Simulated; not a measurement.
# IO3KF, r2SCAN: a self-consistent calculation at fixed positions

Program: an electronic-structure code (development build), plane waves with its own PAW datasets. The cell is a crystal's, with a point defect. It was generated, and needn't be a real material.

## Input

Lengths are in Å, energies in eV and positions fractional. Keys for the starting density, mixing and convergence are left out.

```yaml
crystal:
  lattice:
    - [3.33285, 1.917668, 2.774096]
    - [-3.343058, 1.940934, 2.770226]
    - [0.015045, -3.864215, 2.776042]
  atoms:
    - { symbol: I, position: [0.500417, 0.501727, 0.496363] }
    - { symbol: O, position: [0.532123, 0.122026, 0.554504] }
    - { symbol: O, position: [0.56173, 0.53593, 0.099315] }
    - { symbol: O, position: [0.120017, 0.541999, 0.544453] }
    - { symbol: K, position: [0.014793, 0.010813, 0.996727] }
    - { symbol: F, position: [0.543925, 0.739988, 0.843277] }
kpoints:
  mp_grid: { grid: [4, 4, 4], shift: [0.0, 0.5, 0.5] }
magnetization:
  spin_polarized: false
scf:
  occupations: { method: fermi_dirac }
  lower_state_search: "off"
hamiltonian:
  pseudopotentials: { kind: paw }
  xc: r2scan
total_charge: -1
basis:
  ecutwfc: 500
```

## Result

- Free energy: -11571.0600 eV per cell, -1928.5100 eV per atom (its zero depends on the PAW datasets)
- Energy extrapolated to zero smearing: -11571.0587 eV per cell
- Valence electrons: 52
- k-points at the start of the run: 32
- Spin: not polarised

Electrons near each atom are the smooth valence density's integral over a sphere (radii in Å: I 1.40, O 0.95, K 1.40, F 0.96). The spheres may overlap, only waves up to 11 Å⁻¹ are summed, and the values aren't ionic charges.

| Atom | Electrons |
|---|---|
| I 1 | 16.14 |
| O 2 | 5.76 |
| O 3 | 5.80 |
| O 4 | 5.76 |
| K 5 | 7.81 |
| F 6 | 6.93 |

Long-wave Fourier components of the smooth valence density, as its integral over the cell times exp(-iG·r), in electrons:

| h k l | d, Å | Re | Im |
|---|---|---|---|
| 0 0 1 | 4.757 | -8.91 | 5.35 |
| 0 1 0 | 4.755 | -13.5 | 4.92 |
| 1 0 0 | 4.740 | -19.1 | 0.69 |
| 1 0 1 | 3.384 | 11.1 | 1.75 |
| 1 1 0 | 3.377 | 13.6 | -1.37 |
| 0 1 1 | 3.373 | 10.1 | 8.28 |
| 0 1 -1 | 3.353 | 16.9 | 2.64 |
| 1 -1 0 | 3.338 | 14.4 | 4.18 |
| 1 0 -1 | 3.333 | 10.2 | 6.22 |
| 1 1 1 | 2.773 | 2.69 | -16.7 |
| 1 -1 1 | 2.741 | 2.37 | -1.18 |
| 1 1 -1 | 2.735 | 1.33 | -7.45 |
| 1 -1 -1 | 2.724 | 11.0 | 5.59 |
| 0 0 2 | 2.379 | 17.1 | -3.07 |

This state isn't known to be the ground state.
